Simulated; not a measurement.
# F6KRb2Bi, PBEsol: a self-consistent calculation at fixed positions

Program: an electronic-structure code (development build), plane waves with its own PAW datasets. The cell is strained, with displaced atoms. It was generated, and needn't be a real material.

## Input

Lengths are in Å, energies in eV and positions fractional. Keys for the starting density, mixing and convergence are left out.

```yaml
crystal:
  lattice:
    - [0.069214, 4.640673, 4.621259]
    - [4.60639, 0.052959, 4.637515]
    - [4.621271, 4.67181, 0.038078]
  atoms:
    - { symbol: F, position: [0.772292, 0.227097, 0.271704] }
    - { symbol: F, position: [0.262479, 0.710014, 0.209909] }
    - { symbol: F, position: [0.21216, 0.741968, 0.753767] }
    - { symbol: F, position: [0.748019, 0.177522, 0.799909] }
    - { symbol: F, position: [0.231142, 0.273862, 0.727783] }
    - { symbol: F, position: [0.755811, 0.756042, 0.246018] }
    - { symbol: K, position: [0.505117, 0.525969, 0.491651] }
    - { symbol: Rb, position: [0.232558, 0.290236, 0.230039] }
    - { symbol: Rb, position: [0.761594, 0.785834, 0.699033] }
    - { symbol: Bi, position: [0.961229, 0.024787, 0.997041] }
kpoints:
  mp_grid: { grid: [4, 4, 4], shift: [0.5, 0.0, 0.5] }
magnetization:
  spin_polarized: false
scf:
  occupations: { method: fermi_dirac }
  lower_state_search: "off"
hamiltonian:
  pseudopotentials: { kind: paw }
  xc: pbesol
basis:
  ecutwfc: 420
```

## Result

- Free energy: -25002.8457 eV per cell, -2500.2846 eV per atom (its zero depends on the PAW datasets)
- Energy extrapolated to zero smearing: -25002.8457 eV per cell
- Valence electrons: 84
- k-points at the start of the run: 32
- Spin: not polarised

Electrons near each atom are the smooth valence density's integral over a sphere (radii in Å: F 0.96, K 1.40, Rb 1.40, Bi 1.40). The spheres may overlap, only waves up to 11 Å⁻¹ are summed, and the values aren't ionic charges.

| Atom | Electrons |
|---|---|
| F 1 | 6.68 |
| F 2 | 6.66 |
| F 3 | 6.67 |
| F 4 | 6.77 |
| F 5 | 6.65 |
| F 6 | 6.70 |
| K 7 | 8.09 |
| Rb 8 | 7.44 |
| Rb 9 | 7.44 |
| Bi 10 | 12.86 |

Long-wave Fourier components of the smooth valence density, as its integral over the cell times exp(-iG·r), in electrons:

| h k l | d, Å | Re | Im |
|---|---|---|---|
| 1 1 1 | 5.381 | 4.81 | 2.45 |
| 0 0 1 | 5.322 | 5.28 | -0.60 |
| 0 1 0 | 5.299 | 5.23 | 0.12 |
| 1 0 0 | 5.274 | 8.15 | 2.97 |
| 1 0 1 | 4.629 | 18.1 | 1.91 |
| 1 1 0 | 4.610 | 17.3 | 8.91 |
| 0 1 1 | 4.578 | 17.2 | 1.68 |
| 1 1 2 | 3.285 | 12.9 | 1.29 |
| 2 1 1 | 3.274 | 10.8 | -0.44 |
| 1 2 1 | 3.268 | 9.13 | 1.56 |
| 0 1 -1 | 3.259 | 12.0 | -6.68 |
| 1 0 -1 | 3.230 | 10.5 | -1.47 |
| 1 -1 0 | 3.226 | 11.4 | 12.7 |
| 2 1 2 | 2.808 | -4.22 | 2.47 |

This state isn't known to be the ground state.
